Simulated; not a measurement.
# W, a composed functional: a self-consistent calculation at fixed positions

Program: an electronic-structure code (development build), plane waves with its own PAW datasets. The cell matches entry 9006486 of the Crystallography Open Database, at 0.970 times its volume per atom.

## Input

Lengths are in Å, energies in eV and positions fractional. Keys for the starting density, mixing and convergence are left out.

```yaml
crystal:
  lattice:
    - [-1.56643414, 1.56643414, 1.56643414]
    - [1.56643414, -1.56643414, 1.56643414]
    - [1.56643414, 1.56643414, -1.56643414]
  atoms:
    - { symbol: W, position: [0.0, 0.0, 0.0] }
kpoints:
  mp_grid: { grid: [8, 8, 8], shift: [0.0, 0.0, 0.0] }
magnetization:
  spin_polarized: false
scf:
  occupations: { method: fermi_dirac }
  lower_state_search: "off"
hamiltonian:
  pseudopotentials: { kind: paw }
  xc: { exchange: rpbe, correlation: pbe }
basis:
  ecutwfc: 420
```

## Result

- Free energy: -10397.5006 eV per cell, -10397.5006 eV per atom (its zero depends on the PAW datasets)
- Energy extrapolated to zero smearing: -10397.4968 eV per cell
- Valence electrons: 14
- k-points at the start of the run: 29
- Spin: not polarised

Electrons near each atom are the smooth valence density's integral over a sphere (radii in Å: W 1.40). The spheres may overlap, only waves up to 11 Å⁻¹ are summed, and the values aren't ionic charges.

| Atom | Electrons |
|---|---|
| W 1 | 12.77 |

Long-wave Fourier components of the smooth valence density, as its integral over the cell times exp(-iG·r), in electrons:

| h k l | d, Å | Re | Im |
|---|---|---|---|
| 0 0 1 | 2.215 | 4.70 | 0.00 |
| 0 1 0 | 2.215 | 4.70 | 0.00 |
| 0 1 -1 | 2.215 | 4.70 | 0.00 |
| 1 0 0 | 2.215 | 4.70 | 0.00 |
| 1 0 -1 | 2.215 | 4.70 | 0.00 |
| 1 -1 0 | 2.215 | 4.70 | 0.00 |
| 1 1 -1 | 1.566 | 2.06 | 0.00 |
| 1 -1 1 | 1.566 | 2.06 | 0.00 |
| 1 -1 -1 | 1.566 | 2.06 | 0.00 |
| 0 1 1 | 1.279 | 0.95 | 0.00 |
| 0 1 -2 | 1.279 | 0.95 | 0.00 |
| 0 2 -1 | 1.279 | 0.95 | 0.00 |
| 1 0 1 | 1.279 | 0.95 | 0.00 |
| 1 0 -2 | 1.279 | 0.95 | 0.00 |

This state isn't known to be the ground state.
